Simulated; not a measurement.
# Na6P2S8, r2SCAN: a self-consistent calculation at fixed positions

Program: an electronic-structure code (development build), plane waves with its own PAW datasets. The cell is strained, with displaced atoms. It was generated, and needn't be a real material.

## Input

Lengths are in Å, energies in eV and positions fractional. Keys for the starting density, mixing and convergence are left out.

```yaml
crystal:
  lattice:
    - [6.759631, -0.181614, 0.033765]
    - [-0.181614, 7.067596, -0.028922]
    - [0.034369, -0.029439, 7.401929]
  atoms:
    - { symbol: Na, position: [0.005822, 0.472375, 0.436403] }
    - { symbol: Na, position: [0.506976, 0.995529, 0.54214] }
    - { symbol: Na, position: [0.514938, 0.99722, 0.069888] }
    - { symbol: Na, position: [0.009157, 0.503682, 0.920376] }
    - { symbol: Na, position: [0.982791, 0.013641, 0.99716] }
    - { symbol: Na, position: [0.485619, 0.494921, 0.509346] }
    - { symbol: P, position: [0.026209, 0.993892, 0.49389] }
    - { symbol: P, position: [0.501534, 0.49643, 0.003166] }
    - { symbol: S, position: [0.322734, 0.351885, 0.152133] }
    - { symbol: S, position: [0.333456, 0.678935, 0.835097] }
    - { symbol: S, position: [0.688609, 0.667177, 0.189061] }
    - { symbol: S, position: [0.657085, 0.320097, 0.826542] }
    - { symbol: S, position: [0.830073, 0.16353, 0.317292] }
    - { symbol: S, position: [0.853817, 0.800296, 0.657853] }
    - { symbol: S, position: [0.166532, 0.853612, 0.342924] }
    - { symbol: S, position: [0.166335, 0.191991, 0.67003] }
kpoints:
  mp_grid: { grid: [3, 3, 3], shift: [0.0, 0.0, 0.5] }
magnetization:
  spin_polarized: false
scf:
  occupations: { method: fermi_dirac }
  lower_state_search: "off"
hamiltonian:
  pseudopotentials: { kind: paw }
  xc: r2scan
basis:
  ecutwfc: 500
```

## Result

- Free energy: -17711.3002 eV per cell, -1106.9563 eV per atom (its zero depends on the PAW datasets)
- Energy extrapolated to zero smearing: -17711.3002 eV per cell
- Valence electrons: 112
- k-points at the start of the run: 14
- Spin: not polarised

Electrons near each atom are the smooth valence density's integral over a sphere (radii in Å: Na 1.40, P 1.39, S 1.32). The spheres may overlap, only waves up to 11 Å⁻¹ are summed, and the values aren't ionic charges.

| Atom | Electrons |
|---|---|
| Na 1 | 8.27 |
| Na 2 | 8.22 |
| Na 3 | 8.21 |
| Na 4 | 8.31 |
| Na 5 | 8.19 |
| Na 6 | 8.19 |
| P 7 | 5.66 |
| P 8 | 5.42 |
| S 9 | 5.66 |
| S 10 | 5.38 |
| S 11 | 5.33 |
| S 12 | 5.41 |
| S 13 | 5.34 |
| S 14 | 5.39 |
| S 15 | 5.81 |
| S 16 | 5.42 |

Long-wave Fourier components of the smooth valence density, as its integral over the cell times exp(-iG·r), in electrons:

| h k l | d, Å | Re | Im |
|---|---|---|---|
| 0 0 1 | 7.402 | -1.20 | -0.32 |
| 0 1 0 | 7.060 | -0.78 | -1.67 |
| 1 0 0 | 6.753 | 1.13 | -0.29 |
| 0 1 -1 | 5.128 | 0.44 | 2.92 |
| 0 1 1 | 5.089 | -0.06 | -3.79 |
| 1 -1 0 | 5.013 | -0.18 | 3.61 |
| 1 0 1 | 5.012 | 1.98 | 2.73 |
| 1 0 -1 | 4.965 | -1.58 | 0.63 |
| 1 1 0 | 4.757 | -1.56 | 1.58 |
| 1 -1 1 | 4.175 | 1.45 | 1.80 |
| 1 -1 -1 | 4.127 | -1.67 | 1.97 |
| 1 1 1 | 4.004 | 0.19 | 2.94 |
| 1 1 -1 | 3.999 | 2.43 | 1.84 |
| 0 0 2 | 3.701 | 23.9 | 1.43 |

This state isn't known to be the ground state.
